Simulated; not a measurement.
# N2Nb2I2, HSE06: a self-consistent calculation at fixed positions

Program: an electronic-structure code (development build), plane waves with its own PAW datasets. The cell is a known structure type with other elements put in, then strained and with its atoms displaced. It was generated, and needn't be a real material.

## Input

Lengths are in Å, energies in eV and positions fractional. Keys for the starting density, mixing and convergence are left out.

```yaml
crystal:
  lattice:
    - [4.027475, -0.044151, -0.004024]
    - [-0.039378, 3.608341, -0.005524]
    - [-0.009143, -0.014072, 9.229077]
  atoms:
    - { symbol: "N", position: [0.999875, 0.996058, 0.972238] }
    - { symbol: "N", position: [0.504984, 0.508764, 0.019931] }
    - { symbol: Nb, position: [0.012212, 0.498224, 0.072355], spin: 1.0 }
    - { symbol: Nb, position: [0.502033, 0.004451, 0.925742], spin: -1.0 }
    - { symbol: I, position: [0.980279, 0.029857, 0.299343] }
    - { symbol: I, position: [0.492838, 0.489603, 0.685639] }
kpoints:
  mp_grid: { grid: [5, 5, 2], shift: [0, 0, 0] }
magnetization:
  spin_polarized: true
scf:
  occupations: { method: fermi_dirac }
hamiltonian:
  pseudopotentials: { kind: paw }
  xc: hse06
basis:
  ecutwfc: 420
```

## Result

- Free energy: -24915.3969 eV per cell, -4152.5661 eV per atom (its zero depends on the PAW datasets)
- Energy extrapolated to zero smearing: -24915.3716 eV per cell
- Valence electrons: 70
- k-points at the start of the run: 26
- Spin: collinear
- Total spin moment of the cell: about 0.7 μB

Electrons near each atom are the smooth valence density's integral over a sphere (radii in Å: N 1.02, Nb 1.40, I 1.40). The spheres may overlap, only waves up to 11 Å⁻¹ are summed, and the values aren't ionic charges. The spin moments are the program's own, from other spheres that don't overlap.

| Atom | Electrons | Spin moment, μB |
|---|---|---|
| N 1 | 5.19 | -0.03 |
| N 2 | 5.21 | -0.01 |
| Nb 3 | 11.85 | 0.26 |
| Nb 4 | 11.87 | 0.08 |
| I 5 | 15.21 | 0.00 |
| I 6 | 15.17 | 0.00 |

Long-wave Fourier components of the smooth valence density, as its integral over the cell times exp(-iG·r), in electrons:

| h k l | d, Å | Re | Im |
|---|---|---|---|
| 0 0 1 | 9.229 | 19.7 | -0.15 |
| 0 0 2 | 4.614 | -0.41 | -1.39 |
| 1 0 0 | 4.027 | -0.08 | 0.55 |
| 1 0 -1 | 3.693 | -0.49 | 27.4 |
| 1 0 1 | 3.688 | 2.64 | -28.5 |
| 0 1 0 | 3.608 | -0.17 | -2.96 |
| 0 1 -1 | 3.364 | 2.21 | 13.8 |
| 0 1 1 | 3.357 | -0.28 | -11.9 |
| 0 0 3 | 3.076 | 27.0 | 3.06 |
| 1 0 -2 | 3.037 | 0.33 | -5.33 |
| 1 0 2 | 3.031 | -2.70 | 3.59 |
| 0 1 -2 | 2.846 | -1.96 | -22.5 |
| 0 1 2 | 2.838 | -0.58 | 26.4 |
| 1 -1 0 | 2.717 | 12.5 | 3.08 |

This state isn't known to be the ground state.
